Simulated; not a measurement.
# Li2O3La, PBE: a self-consistent calculation at fixed positions

Program: an electronic-structure code (development build), plane waves with its own PAW datasets. The cell is a known structure type with other elements put in, then strained and with its atoms displaced. It was generated, and needn't be a real material.

## Input

Lengths are in Å, energies in eV and positions fractional. Keys for the starting density, mixing and convergence are left out.

```yaml
crystal:
  lattice:
    - [-0.022776, 4.657026, 0.116731]
    - [4.788353, -2.352997, -0.182755]
    - [0.090804, -0.091602, -3.62185]
  atoms:
    - { symbol: Li, position: [0.654759, 0.298835, 0.541374] }
    - { symbol: Li, position: [0.341374, 0.668777, 0.469752] }
    - { symbol: O, position: [0.483315, 0.971012, 0.00383] }
    - { symbol: O, position: [0.839895, 0.698185, 0.453243] }
    - { symbol: O, position: [0.152216, 0.267888, 0.449403] }
    - { symbol: La, position: [0.011357, 0.011245, 0.990138] }
kpoints:
  mp_grid: { grid: [4, 4, 5], shift: [0.0, 0.5, 0.5] }
magnetization:
  spin_polarized: false
scf:
  occupations: { method: fermi_dirac }
  lower_state_search: "off"
hamiltonian:
  pseudopotentials: { kind: paw }
  xc: pbe
basis:
  ecutwfc: 420
```

## Result

- Free energy: -8366.7636 eV per cell, -1394.4606 eV per atom (its zero depends on the PAW datasets)
- Energy extrapolated to zero smearing: -8366.6844 eV per cell
- Valence electrons: 35
- k-points at the start of the run: 40
- Spin: not polarised

Electrons near each atom are the smooth valence density's integral over a sphere (radii in Å: Li 1.40, O 0.95, La 1.40). The spheres may overlap, only waves up to 11 Å⁻¹ are summed, and the values aren't ionic charges.

| Atom | Electrons |
|---|---|
| Li 1 | 2.99 |
| Li 2 | 3.03 |
| O 3 | 5.59 |
| O 4 | 5.62 |
| O 5 | 5.71 |
| La 6 | 8.63 |

Long-wave Fourier components of the smooth valence density, as its integral over the cell times exp(-iG·r), in electrons:

| h k l | d, Å | Re | Im |
|---|---|---|---|
| 0 1 0 | 4.772 | 8.29 | 0.10 |
| 1 -1 0 | 4.196 | 6.01 | 0.01 |
| 1 0 0 | 4.169 | 4.49 | -0.89 |
| 0 0 1 | 3.615 | -3.28 | -2.73 |
| 0 1 1 | 2.954 | 12.4 | 1.63 |
| 1 -1 -1 | 2.835 | -5.10 | 2.22 |
| 0 1 -1 | 2.814 | 10.5 | 0.04 |
| 1 0 -1 | 2.762 | -2.67 | 0.41 |
| 1 0 1 | 2.701 | -4.06 | -1.90 |
| 1 -1 1 | 2.652 | -3.88 | -0.95 |
| 1 -2 0 | 2.636 | -4.30 | 1.98 |
| 1 1 0 | 2.616 | -4.93 | -2.23 |
| 0 2 0 | 2.386 | -2.81 | -0.96 |
| 2 -1 0 | 2.326 | 16.5 | -0.72 |

This state isn't known to be the ground state.
